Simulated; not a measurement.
# Pb2Ge4Hf2Se8, r2SCAN: a self-consistent calculation at fixed positions

Program: an electronic-structure code (development build), plane waves with its own PAW datasets. The cell is a known structure type with other elements put in, at an estimated volume. It was generated, and needn't be a real material.

## Input

Lengths are in Å, energies in eV and positions fractional. Keys for the starting density, mixing and convergence are left out.

```yaml
crystal:
  lattice:
    - [0.0, 8.124732, 0.0]
    - [7.647145, -4.062366, 0.0]
    - [2.190571, 0.0, -6.318514]
  atoms:
    - { symbol: Pb, position: [0.62245, 0.0, 0.75] }
    - { symbol: Pb, position: [0.37755, 0.0, 0.25] }
    - { symbol: Ge, position: [0.62211, 0.4962, 0.77141] }
    - { symbol: Ge, position: [0.12591, 0.5038, 0.72859] }
    - { symbol: Ge, position: [0.37789, 0.5038, 0.22859] }
    - { symbol: Ge, position: [0.87409, 0.4962, 0.27141] }
    - { symbol: Hf, position: [0.12311, 0.0, 0.75] }
    - { symbol: Hf, position: [0.87689, 0.0, 0.25] }
    - { symbol: Se, position: [0.20173, 0.19744, 0.99644] }
    - { symbol: Se, position: [0.00429, 0.80256, 0.50356] }
    - { symbol: Se, position: [0.79827, 0.80256, 0.00356] }
    - { symbol: Se, position: [0.99571, 0.19744, 0.49644] }
    - { symbol: Se, position: [0.45103, 0.21746, 0.5331] }
    - { symbol: Se, position: [0.23357, 0.78254, 0.9669] }
    - { symbol: Se, position: [0.54897, 0.78254, 0.4669] }
    - { symbol: Se, position: [0.76643, 0.21746, 0.0331] }
kpoints:
  mp_grid: { grid: [3, 3, 3], shift: [0.0, 0.0, 0.5] }
magnetization:
  spin_polarized: false
scf:
  occupations: { method: cold, width: 0.1451 }
  lower_state_search: "off"
hamiltonian:
  pseudopotentials: { kind: paw }
  xc: r2scan
basis:
  ecutwfc: 500
```

## Result

- Free energy: -116348.7286 eV per cell, -7271.7955 eV per atom (its zero depends on the PAW datasets)
- Energy extrapolated to zero smearing: -116348.7296 eV per cell
- Valence electrons: 264
- k-points at the start of the run: 10
- Spin: not polarised

Electrons near each atom are the smooth valence density's integral over a sphere (radii in Å: Pb 1.40, Ge 1.40, Hf 1.40, Se 1.40). The spheres may overlap, only waves up to 11 Å⁻¹ are summed, and the values aren't ionic charges.

| Atom | Electrons |
|---|---|
| Pb 1 | 11.97 |
| Pb 2 | 11.97 |
| Ge 3 | 12.33 |
| Ge 4 | 12.33 |
| Ge 5 | 12.33 |
| Ge 6 | 12.33 |
| Hf 7 | 24.18 |
| Hf 8 | 24.18 |
| Se 9 | 15.23 |
| Se 10 | 15.23 |
| Se 11 | 15.23 |
| Se 12 | 15.23 |
| Se 13 | 15.14 |
| Se 14 | 15.14 |
| Se 15 | 15.14 |
| Se 16 | 15.14 |

Long-wave Fourier components of the smooth valence density, as its integral over the cell times exp(-iG·r), in electrons:

| h k l | d, Å | Re | Im |
|---|---|---|---|
| 0 1 0 | 7.225 | 52.0 | 0.00 |
| 1 0 0 | 7.082 | 29.4 | 0.00 |
| 1 -1 0 | 7.082 | 29.4 | 0.00 |
| 1 0 1 | 5.143 | 28.8 | 0.00 |
| 1 -1 -1 | 5.143 | -28.8 | 0.00 |
| 1 0 -1 | 4.378 | -19.0 | 0.00 |
| 1 -1 1 | 4.378 | 19.0 | 0.00 |
| 1 1 0 | 4.143 | 17.8 | 0.00 |
| 1 -2 0 | 4.143 | 17.8 | 0.00 |
| 2 -1 0 | 4.062 | -5.47 | 0.00 |
| 1 1 1 | 4.024 | 21.6 | 0.00 |
| 1 -2 -1 | 4.024 | -21.6 | 0.00 |
| 0 2 0 | 3.613 | 15.5 | 0.00 |
| 2 0 0 | 3.541 | 2.32 | 0.00 |

This state isn't known to be the ground state.
